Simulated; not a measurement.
# Zr3O8, r2SCAN: a self-consistent calculation at fixed positions

Program: an electronic-structure code (development build), plane waves with its own PAW datasets. The cell is a crystal's, with a point defect. It was generated, and needn't be a real material.

## Input

Lengths are in Å, energies in eV and positions fractional. Keys for the starting density, mixing and convergence are left out.

```yaml
crystal:
  lattice:
    - [0.011717, 4.910517, -0.007353]
    - [4.837659, 0.011717, -0.029586]
    - [2.455581, 2.468795, -5.1987]
  atoms:
    - { symbol: Zr, position: [0.465252, 0.494147, 0.018772] }
    - { symbol: Zr, position: [0.724611, 0.224505, 0.530989] }
    - { symbol: Zr, position: [0.248795, 0.750578, 0.527993] }
    - { symbol: O, position: [0.526048, 0.502155, 0.349985] }
    - { symbol: O, position: [0.433135, 0.856766, 0.702995] }
    - { symbol: O, position: [0.117517, 0.152304, 0.30914] }
    - { symbol: O, position: [0.83355, 0.479618, 0.718636] }
    - { symbol: O, position: [0.298634, 0.31713, 0.814326] }
    - { symbol: O, position: [0.667452, 0.104164, 0.192744] }
    - { symbol: O, position: [0.888568, 0.854817, 0.80899] }
    - { symbol: O, position: [0.143173, 0.692663, 0.178781] }
kpoints:
  mp_grid: { grid: [4, 4, 4], shift: [0.5, 0.5, 0.0] }
magnetization:
  spin_polarized: false
scf:
  occupations: { method: fermi_dirac }
  lower_state_search: "off"
hamiltonian:
  pseudopotentials: { kind: paw }
  xc: r2scan
basis:
  ecutwfc: 500
```

## Result

- Free energy: -17137.2400 eV per cell, -1557.9309 eV per atom (its zero depends on the PAW datasets)
- Energy extrapolated to zero smearing: -17137.0366 eV per cell
- Valence electrons: 84
- k-points at the start of the run: 32
- Spin: not polarised

Electrons near each atom are the smooth valence density's integral over a sphere (radii in Å: Zr 1.40, O 0.95). The spheres may overlap, only waves up to 11 Å⁻¹ are summed, and the values aren't ionic charges.

| Atom | Electrons |
|---|---|
| Zr 1 | 10.57 |
| Zr 2 | 10.63 |
| Zr 3 | 10.61 |
| O 4 | 5.81 |
| O 5 | 5.97 |
| O 6 | 5.79 |
| O 7 | 5.75 |
| O 8 | 5.57 |
| O 9 | 5.50 |
| O 10 | 5.55 |
| O 11 | 5.55 |

Long-wave Fourier components of the smooth valence density, as its integral over the cell times exp(-iG·r), in electrons:

| h k l | d, Å | Re | Im |
|---|---|---|---|
| 0 0 1 | 5.180 | -8.06 | 3.36 |
| 1 0 1 | 4.442 | -6.04 | -1.03 |
| 1 0 0 | 4.432 | -9.56 | -3.38 |
| 0 1 1 | 4.404 | -11.5 | 0.07 |
| 0 1 0 | 4.363 | -7.51 | 0.12 |
| 1 1 1 | 3.454 | -4.17 | -0.43 |
| 1 -1 0 | 3.438 | -3.98 | -0.20 |
| 1 1 2 | 2.888 | 19.1 | -1.76 |
| 1 -1 -1 | 2.873 | 11.3 | 2.31 |
| 1 1 0 | 2.860 | 16.5 | 4.93 |
| 1 -1 1 | 2.856 | 16.6 | -0.16 |
| 1 0 2 | 2.829 | -4.70 | 0.45 |
| 0 1 2 | 2.827 | 0.20 | -2.11 |
| 1 0 -1 | 2.821 | 1.39 | -2.08 |

This state isn't known to be the ground state.
